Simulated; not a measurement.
# K2CoCl4, BLYP: a self-consistent calculation at fixed positions

Program: an electronic-structure code (development build), plane waves with its own PAW datasets. The cell is a known structure type with other elements put in, then strained and with its atoms displaced. It was generated, and needn't be a real material.

## Input

Lengths are in Å, energies in eV and positions fractional. Keys for the starting density, mixing and convergence are left out.

```yaml
crystal:
  lattice:
    - [-0.003796, 4.650526, 0.123151]
    - [4.511343, -0.003796, 0.021913]
    - [2.21804, 2.122543, -7.061209]
  atoms:
    - { symbol: K, position: [0.38135, 0.374977, 0.28179] }
    - { symbol: K, position: [0.607118, 0.669091, 0.695083] }
    - { symbol: Co, position: [0.954899, 0.932835, 0.010634] }
    - { symbol: Cl, position: [0.489033, 0.044418, 0.978734] }
    - { symbol: Cl, position: [0.030714, 0.484096, 0.992238] }
    - { symbol: Cl, position: [0.14952, 0.204821, 0.690559] }
    - { symbol: Cl, position: [0.864319, 0.857218, 0.30212] }
kpoints:
  mp_grid: { grid: [4, 4, 3], shift: [0.5, 0.5, 0.5] }
magnetization:
  spin_polarized: false
scf:
  occupations: { method: fermi_dirac }
  lower_state_search: "off"
hamiltonian:
  pseudopotentials: { kind: paw }
  xc: blyp
basis:
  ecutwfc: 420
```

## Result

- Free energy: -12567.2694 eV per cell, -1795.3242 eV per atom (its zero depends on the PAW datasets)
- Energy extrapolated to zero smearing: -12567.2087 eV per cell
- Valence electrons: 63
- k-points at the start of the run: 24
- Spin: not polarised

Electrons near each atom are the smooth valence density's integral over a sphere (radii in Å: K 1.40, Co 1.39, Cl 1.28). The spheres may overlap, only waves up to 11 Å⁻¹ are summed, and the values aren't ionic charges.

| Atom | Electrons |
|---|---|
| K 1 | 7.86 |
| K 2 | 7.89 |
| Co 3 | 17.08 |
| Cl 4 | 6.34 |
| Cl 5 | 6.44 |
| Cl 6 | 6.29 |
| Cl 7 | 6.38 |

Long-wave Fourier components of the smooth valence density, as its integral over the cell times exp(-iG·r), in electrons:

| h k l | d, Å | Re | Im |
|---|---|---|---|
| 0 0 1 | 7.126 | 19.8 | -0.31 |
| 1 0 0 | 4.489 | 10.3 | 2.08 |
| 1 0 1 | 4.347 | 13.9 | 0.66 |
| 0 1 0 | 4.313 | 9.77 | 4.19 |
| 0 1 1 | 4.289 | 12.4 | 2.93 |
| 0 0 2 | 3.563 | 5.37 | -2.06 |
| 1 0 -1 | 3.416 | 13.7 | 4.08 |
| 0 1 -1 | 3.288 | 13.4 | 4.02 |
| 0 1 2 | 3.255 | 15.3 | 4.05 |
| 1 -1 0 | 3.240 | 23.4 | 0.97 |
| 1 0 2 | 3.234 | 15.8 | 2.17 |
| 1 1 1 | 3.233 | 20.8 | 6.35 |
| 1 1 0 | 2.995 | -0.93 | 9.97 |
| 1 -1 -1 | 2.984 | 4.02 | -0.66 |

This state isn't known to be the ground state.
